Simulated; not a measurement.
# Nb6In2, a composed functional: a self-consistent calculation at fixed positions

Program: an electronic-structure code (development build), plane waves with its own PAW datasets. The cell matches entry 1538629 of the Crystallography Open Database, at 1.012 times its volume per atom.

## Input

Lengths are in Å, energies in eV and positions fractional. Keys for the starting density, mixing and convergence are left out.

```yaml
crystal:
  lattice:
    - [5.32491018, 0.0, 0.0]
    - [0.0, 5.32491018, 0.0]
    - [0.0, 0.0, 5.32491018]
  atoms:
    - { symbol: Nb, position: [0.25, 0.0, 0.5] }
    - { symbol: Nb, position: [0.5, 0.75, 0.0] }
    - { symbol: Nb, position: [0.75, 0.0, 0.5] }
    - { symbol: Nb, position: [0.5, 0.25, 0.0] }
    - { symbol: Nb, position: [0.0, 0.5, 0.75] }
    - { symbol: Nb, position: [0.0, 0.5, 0.25] }
    - { symbol: In, position: [0.0, 0.0, 0.0] }
    - { symbol: In, position: [0.5, 0.5, 0.5] }
kpoints:
  mp_grid: { grid: [4, 4, 4], shift: [0.5, 0.5, 0.5] }
magnetization:
  spin_polarized: false
scf:
  occupations: { method: cold, width: 0.1073 }
  lower_state_search: "off"
hamiltonian:
  pseudopotentials: { kind: paw }
  xc: { exchange: { rpbe: 0.73, pbe: 0.27 }, correlation: lyp }
basis:
  ecutwfc: 420
```

## Result

- Free energy: -38532.0042 eV per cell, -4816.5005 eV per atom (its zero depends on the PAW datasets)
- Energy extrapolated to zero smearing: -38531.9937 eV per cell
- Valence electrons: 104
- k-points at the start of the run: 4
- Spin: not polarised

Electrons near each atom are the smooth valence density's integral over a sphere (radii in Å: Nb 1.40, In 1.40). The spheres may overlap, only waves up to 11 Å⁻¹ are summed, and the values aren't ionic charges.

| Atom | Electrons |
|---|---|
| Nb 1 | 11.42 |
| Nb 2 | 11.42 |
| Nb 3 | 11.42 |
| Nb 4 | 11.42 |
| Nb 5 | 11.42 |
| Nb 6 | 11.42 |
| In 7 | 11.84 |
| In 8 | 11.84 |

Long-wave Fourier components of the smooth valence density, as its integral over the cell times exp(-iG·r), in electrons:

| h k l | d, Å | Re | Im |
|---|---|---|---|
| 0 1 1 | 3.765 | 1.11 | 0.00 |
| 0 1 -1 | 3.765 | 1.11 | 0.00 |
| 1 0 1 | 3.765 | 1.11 | 0.00 |
| 1 0 -1 | 3.765 | 1.11 | 0.00 |
| 1 1 0 | 3.765 | 1.11 | 0.00 |
| 1 -1 0 | 3.765 | 1.11 | 0.00 |
| 0 0 2 | 2.663 | 25.4 | 0.00 |
| 0 2 0 | 2.663 | 25.4 | 0.00 |
| 2 0 0 | 2.663 | 25.4 | 0.00 |
| 0 1 2 | 2.381 | 20.0 | 0.00 |
| 0 1 -2 | 2.381 | 20.0 | 0.00 |
| 0 2 1 | 2.381 | -20.0 | 0.00 |
| 0 2 -1 | 2.381 | -20.0 | 0.00 |
| 1 0 2 | 2.381 | -20.0 | 0.00 |

This state isn't known to be the ground state.
